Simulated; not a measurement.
# Ca12O12, PBEsol +U: a self-consistent calculation at fixed positions

Program: an electronic-structure code (development build), plane waves with its own PAW datasets. The cell is a crystal's, with a point defect. It was generated, and needn't be a real material.

## Input

Lengths are in Å, energies in eV and positions fractional. Keys for the starting density, mixing and convergence are left out.

```yaml
crystal:
  lattice:
    - [0.0, 4.79933564, 4.79933564]
    - [4.79933564, 0.0, 4.79933564]
    - [7.19900346, 7.19900346, 0.0]
  atoms:
    - { symbol: Ca, position: [0.0, 0.0, 0.0] }
    - { symbol: Ca, position: [0.0, 0.0, 0.333333333] }
    - { symbol: Ca, position: [0.006282783, 0.006282783, 0.662478145] }
    - { symbol: Ca, position: [0.006282783, 0.493717217, 0.004188522] }
    - { symbol: Ca, position: [0.0, 0.5, 0.333333333] }
    - { symbol: Ca, position: [0.006282783, 0.493717217, 0.662478145] }
    - { symbol: Ca, position: [0.493717217, 0.006282783, 0.004188522] }
    - { symbol: Ca, position: [0.5, 0.0, 0.333333333] }
    - { symbol: Ca, position: [0.493717217, 0.006282783, 0.662478145] }
    - { symbol: Ca, position: [0.493717217, 0.493717217, 0.004188522] }
    - { symbol: Ca, position: [0.5, 0.5, 0.333333333] }
    - { symbol: Ca, position: [0.5, 0.5, 0.666666667] }
    - { symbol: O, position: [0.25, 0.25, 0.166666667] }
    - { symbol: O, position: [0.25, 0.25, 0.5] }
    - { symbol: O, position: [0.25, 0.25, 0.833333333] }
    - { symbol: O, position: [0.25, 0.75, 0.166666667] }
    - { symbol: O, position: [0.25, 0.75, 0.5] }
    - { symbol: O, position: [0.25, 0.75, 0.833333333] }
    - { symbol: O, position: [0.75, 0.25, 0.166666667] }
    - { symbol: O, position: [0.75, 0.25, 0.5] }
    - { symbol: O, position: [0.75, 0.25, 0.833333333] }
    - { symbol: O, position: [0.75, 0.75, 0.166666667] }
    - { symbol: O, position: [0.75, 0.75, 0.5] }
    - { symbol: O, position: [0.75, 0.75, 0.833333333], spin: 1.0 }
kpoints:
  mp_grid: { grid: [3, 3, 2], shift: [0.0, 0.0, 0.0] }
magnetization:
  spin_polarized: true
scf:
  occupations: { method: fermi_dirac }
hamiltonian:
  pseudopotentials: { kind: paw }
  xc: pbesol
  hubbard:
    projectors: all-electron-ortho-atomic
    sites: [{ species: O, l: p, u_eff: 5.21 }]
basis:
  ecutwfc: 420
total_charge: 1
```

## Result

- Free energy: -28289.0523 eV per cell, -1178.7105 eV per atom (its zero depends on the PAW datasets)
- Energy extrapolated to zero smearing: -28289.0499 eV per cell
- Valence electrons: 191
- k-points at the start of the run: 8
- Spin: collinear
- Total spin moment of the cell: about 1.0 μB

Electrons near each atom are the smooth valence density's integral over a sphere (radii in Å: Ca 1.40, O 0.95). The spheres may overlap, only waves up to 11 Å⁻¹ are summed, and the values aren't ionic charges. The spin moments are the program's own, from other spheres that don't overlap.

| Atom | Electrons | Spin moment, μB |
|---|---|---|
| Ca 1 | 8.62 | 0.00 |
| Ca 2 | 8.62 | 0.00 |
| Ca 3 | 8.62 | 0.00 |
| Ca 4 | 8.61 | 0.00 |
| Ca 5 | 8.61 | 0.00 |
| Ca 6 | 8.61 | 0.00 |
| Ca 7 | 8.61 | 0.00 |
| Ca 8 | 8.61 | 0.00 |
| Ca 9 | 8.61 | 0.00 |
| Ca 10 | 8.62 | 0.00 |
| Ca 11 | 8.62 | 0.00 |
| Ca 12 | 8.62 | 0.00 |
| O 13 | 5.72 | 0.01 |
| O 14 | 5.72 | 0.01 |
| O 15 | 5.71 | 0.00 |
| O 16 | 5.70 | 0.01 |
| O 17 | 5.70 | 0.01 |
| O 18 | 5.71 | 0.00 |
| O 19 | 5.70 | 0.01 |
| O 20 | 5.70 | 0.01 |
| O 21 | 5.71 | 0.00 |
| O 22 | 5.70 | 0.01 |
| O 23 | 5.70 | 0.01 |
| O 24 | 5.46 | 0.84 |

Long-wave Fourier components of the smooth valence density, as its integral over the cell times exp(-iG·r), in electrons:

| h k l | d, Å | Re | Im |
|---|---|---|---|
| 0 0 1 | 8.313 | -0.73 | -1.27 |
| 1 1 1 | 5.878 | 0.90 | 1.56 |
| 0 1 0 | 5.542 | 0.00 | -2.21 |
| 0 1 1 | 5.542 | 0.93 | -0.54 |
| 1 0 0 | 5.542 | 0.00 | -2.21 |
| 1 0 1 | 5.542 | 0.93 | -0.54 |
| 1 1 0 | 4.799 | 0.40 | 0.00 |
| 1 1 2 | 4.799 | -1.00 | 1.73 |
| 0 0 2 | 4.156 | 1.07 | -1.85 |
| 0 1 2 | 4.032 | -0.13 | -0.07 |
| 1 0 2 | 4.032 | -0.13 | -0.07 |
| 1 0 -1 | 4.032 | -1.09 | -0.63 |
| 0 1 -1 | 4.032 | -1.09 | -0.63 |
| 1 1 -1 | 3.394 | -0.16 | 0.27 |

This state isn't known to be the ground state.
